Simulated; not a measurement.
# Cu2Si2Sr, PBE: a self-consistent calculation at fixed positions

Program: an electronic-structure code (development build), plane waves with its own PAW datasets. The cell matches entry 7222656 of the Crystallography Open Database, at 1.018 times its volume per atom.

## Input

Lengths are in Å, energies in eV and positions fractional. Keys for the starting density, mixing and convergence are left out.

```yaml
crystal:
  lattice:
    - [0.0, 4.22468, 0.0]
    - [4.22468, 0.0, 0.0]
    - [2.11234, 2.11234, -5.029381]
  atoms:
    - { symbol: Cu, position: [0.75, 0.25, 0.5] }
    - { symbol: Cu, position: [0.25, 0.75, 0.5] }
    - { symbol: Si, position: [0.379, 0.379, 0.242] }
    - { symbol: Si, position: [0.621, 0.621, 0.758] }
    - { symbol: Sr, position: [0.0, 0.0, 0.0] }
kpoints:
  mp_grid: { grid: [5, 5, 4], shift: [0.0, 0.0, 0.5] }
magnetization:
  spin_polarized: false
scf:
  occupations: { method: fermi_dirac }
  lower_state_search: "off"
hamiltonian:
  pseudopotentials: { kind: paw }
  xc: pbe
basis:
  ecutwfc: 420
```

## Result

- Free energy: -18067.9766 eV per cell, -3613.5953 eV per atom (its zero depends on the PAW datasets)
- Energy extrapolated to zero smearing: -18067.9457 eV per cell
- Valence electrons: 56
- k-points at the start of the run: 30
- Spin: not polarised

Electrons near each atom are the smooth valence density's integral over a sphere (radii in Å: Cu 1.40, Si 1.40, Sr 1.40). The spheres may overlap, only waves up to 11 Å⁻¹ are summed, and the values aren't ionic charges.

| Atom | Electrons |
|---|---|
| Cu 1 | 18.63 |
| Cu 2 | 18.63 |
| Si 3 | 3.49 |
| Si 4 | 3.49 |
| Sr 5 | 8.10 |

Long-wave Fourier components of the smooth valence density, as its integral over the cell times exp(-iG·r), in electrons:

| h k l | d, Å | Re | Im |
|---|---|---|---|
| 0 0 1 | 5.029 | -26.7 | 0.00 |
| 0 1 0 | 3.895 | 3.29 | 0.00 |
| 0 1 1 | 3.895 | 3.29 | 0.00 |
| 1 0 0 | 3.895 | 3.29 | 0.00 |
| 1 0 1 | 3.895 | 3.29 | 0.00 |
| 1 1 1 | 2.987 | -22.4 | 0.00 |
| 1 -1 0 | 2.987 | -22.4 | 0.00 |
| 0 1 2 | 2.626 | 4.72 | 0.00 |
| 0 1 -1 | 2.626 | 4.72 | 0.00 |
| 1 0 2 | 2.626 | 4.72 | 0.00 |
| 1 0 -1 | 2.626 | 4.72 | 0.00 |
| 1 1 0 | 2.568 | 30.7 | 0.00 |
| 1 1 2 | 2.568 | 30.7 | 0.00 |
| 1 -1 1 | 2.568 | 30.7 | 0.00 |

This state isn't known to be the ground state.
